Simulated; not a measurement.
# Li4Zn2Sn2Se8, a composed functional: a self-consistent calculation at fixed positions

Program: an electronic-structure code (development build), plane waves with its own PAW datasets. The cell is a known structure type with other elements put in, then strained and with its atoms displaced. It was generated, and needn't be a real material.

## Input

Lengths are in Å, energies in eV and positions fractional. Keys for the starting density, mixing and convergence are left out.

```yaml
crystal:
  lattice:
    - [6.736179, 0.04289, -0.084784]
    - [0.044902, 7.168978, 0.078491]
    - [-0.115985, 0.094268, 8.647198]
  atoms:
    - { symbol: Li, position: [0.042922, 0.871913, 0.890266] }
    - { symbol: Li, position: [0.550122, 0.150533, 0.392241] }
    - { symbol: Li, position: [0.552415, 0.712146, 0.094823] }
    - { symbol: Li, position: [0.050269, 0.32025, 0.643049] }
    - { symbol: Zn, position: [0.524141, 0.656707, 0.641438] }
    - { symbol: Zn, position: [0.031653, 0.287648, 0.144158] }
    - { symbol: Sn, position: [0.982924, 0.82135, 0.37473] }
    - { symbol: Sn, position: [0.505266, 0.166928, 0.912411] }
    - { symbol: Se, position: [0.669268, 0.344901, 0.639356] }
    - { symbol: Se, position: [0.090473, 0.65651, 0.181199] }
    - { symbol: Se, position: [0.643546, 0.877826, 0.87851] }
    - { symbol: Se, position: [0.178365, 0.145654, 0.393028] }
    - { symbol: Se, position: [0.665763, 0.830213, 0.440051] }
    - { symbol: Se, position: [0.160458, 0.183218, 0.933318] }
    - { symbol: Se, position: [0.09776, 0.68766, 0.629563] }
    - { symbol: Se, position: [0.650411, 0.331411, 0.158885] }
kpoints:
  mp_grid: { grid: [3, 3, 2], shift: [0.5, 0.0, 0.5] }
magnetization:
  spin_polarized: false
scf:
  occupations: { method: cold, width: 0.0155 }
  lower_state_search: "off"
hamiltonian:
  pseudopotentials: { kind: paw }
  xc: { exchange: r2scan, correlation: pbesol }
basis:
  ecutwfc: 500
```

## Result

- Free energy: -63462.7709 eV per cell, -3966.4232 eV per atom (its zero depends on the PAW datasets)
- Energy extrapolated to zero smearing: -63462.7709 eV per cell
- Valence electrons: 192
- k-points at the start of the run: 9
- Spin: not polarised

Electrons near each atom are the smooth valence density's integral over a sphere (radii in Å: Li 1.40, Zn 1.40, Sn 1.40, Se 1.40). The spheres may overlap, only waves up to 11 Å⁻¹ are summed, and the values aren't ionic charges.

| Atom | Electrons |
|---|---|
| Li 1 | 2.61 |
| Li 2 | 2.83 |
| Li 3 | 2.56 |
| Li 4 | 2.58 |
| Zn 5 | 11.08 |
| Zn 6 | 11.31 |
| Sn 7 | 12.68 |
| Sn 8 | 12.37 |
| Se 9 | 15.01 |
| Se 10 | 15.32 |
| Se 11 | 15.29 |
| Se 12 | 15.07 |
| Se 13 | 15.42 |
| Se 14 | 15.41 |
| Se 15 | 15.10 |
| Se 16 | 15.04 |

Long-wave Fourier components of the smooth valence density, as the integral over the cell of the density times exp(-iG·r), in electrons:

| h k l | d, Å | Re | Im |
|---|---|---|---|
| 0 0 1 | 8.643 | -4.68 | -4.12 |
| 0 1 0 | 7.167 | 7.82 | -2.32 |
| 1 0 0 | 6.734 | 6.33 | 8.26 |
| 0 1 1 | 5.578 | -0.76 | -31.2 |
| 0 1 -1 | 5.458 | 11.0 | -32.9 |
| 1 0 -1 | 5.381 | 2.35 | 22.6 |
| 1 0 1 | 5.246 | -12.5 | -34.8 |
| 1 1 0 | 4.940 | -13.1 | 6.22 |
| 1 -1 0 | 4.876 | 5.78 | -13.0 |
| 0 0 2 | 4.322 | 6.26 | -2.95 |
| 1 -1 -1 | 4.310 | -1.80 | 7.97 |
| 1 1 -1 | 4.296 | -14.8 | -1.64 |
| 1 1 1 | 4.282 | -8.41 | -1.50 |
| 1 -1 1 | 4.186 | -17.2 | 4.42 |

This state isn't known to be the ground state.
